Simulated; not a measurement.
# Mn2La2O8, r2SCAN: a self-consistent calculation at fixed positions

Program: an electronic-structure code (development build), plane waves with its own PAW datasets. The cell is a known structure type with other elements put in, then strained and with its atoms displaced. It was generated, and needn't be a real material.

## Input

Lengths are in Å, energies in eV and positions fractional. Keys for the starting density, mixing and convergence are left out.

```yaml
crystal:
  lattice:
    - [-3.655776, 3.659397, 3.379486]
    - [3.641106, -3.782975, 3.492901]
    - [3.672315, 3.798716, -3.507348]
  atoms:
    - { symbol: Mn, position: [0.486852, 0.486558, 0.984043] }
    - { symbol: Mn, position: [0.997347, 0.507938, 0.495368] }
    - { symbol: La, position: [0.276792, 0.019742, 0.272089] }
    - { symbol: La, position: [0.723978, 0.961148, 0.695182] }
    - { symbol: O, position: [0.292989, 0.309762, 0.5797] }
    - { symbol: O, position: [0.282422, 0.739788, 0.9792] }
    - { symbol: O, position: [0.728073, 0.278774, 0.068899] }
    - { symbol: O, position: [0.733055, 0.646746, 0.438236] }
    - { symbol: O, position: [0.178751, 0.203732, 0.981915] }
    - { symbol: O, position: [0.721058, 0.193086, 0.518828] }
    - { symbol: O, position: [0.817083, 0.764523, 0.992932] }
    - { symbol: O, position: [0.286704, 0.80513, 0.472028] }
kpoints:
  mp_grid: { grid: [4, 4, 4], shift: [0.5, 0.5, 0.0] }
magnetization:
  spin_polarized: false
scf:
  occupations: { method: fermi_dirac, width: 0.0128 }
  lower_state_search: "off"
hamiltonian:
  pseudopotentials: { kind: paw }
  xc: r2scan
basis:
  ecutwfc: 500
```

## Result

- Free energy: -24879.1670 eV per cell, -2073.2639 eV per atom (its zero depends on the PAW datasets)
- Energy extrapolated to zero smearing: -24879.1621 eV per cell
- Valence electrons: 100
- k-points at the start of the run: 32
- Spin: not polarised

Electrons near each atom are the smooth valence density's integral over a sphere (radii in Å: Mn 1.40, La 1.40, O 0.95). The spheres may overlap, only waves up to 11 Å⁻¹ are summed, and the values aren't ionic charges.

| Atom | Electrons |
|---|---|
| Mn 1 | 13.97 |
| Mn 2 | 13.84 |
| La 3 | 8.62 |
| La 4 | 8.50 |
| O 5 | 5.54 |
| O 6 | 5.50 |
| O 7 | 5.39 |
| O 8 | 5.55 |
| O 9 | 5.54 |
| O 10 | 5.67 |
| O 11 | 5.50 |
| O 12 | 5.67 |

Long-wave Fourier components of the smooth valence density, as its integral over the cell times exp(-iG·r), in electrons:

| h k l | d, Å | Re | Im |
|---|---|---|---|
| 0 0 1 | 5.232 | -3.01 | 0.05 |
| 1 -1 0 | 5.209 | -0.37 | -4.09 |
| 0 1 -1 | 5.142 | -2.01 | -0.25 |
| 1 0 -1 | 5.017 | -10.3 | -2.14 |
| 0 1 0 | 4.997 | -11.7 | -0.01 |
| 1 0 0 | 4.965 | -3.88 | -0.49 |
| 1 -1 1 | 3.727 | 11.6 | 5.73 |
| 1 -1 -1 | 3.657 | 36.8 | -4.93 |
| 1 1 -1 | 3.435 | 34.5 | 1.25 |
| 0 1 -2 | 3.034 | -14.7 | 4.91 |
| 1 -2 1 | 3.021 | -19.5 | -2.86 |
| 1 0 -2 | 2.988 | -3.57 | -0.27 |
| 1 -2 0 | 2.972 | -5.80 | 4.74 |
| 1 0 1 | 2.956 | -16.5 | -3.66 |

This state isn't known to be the ground state.
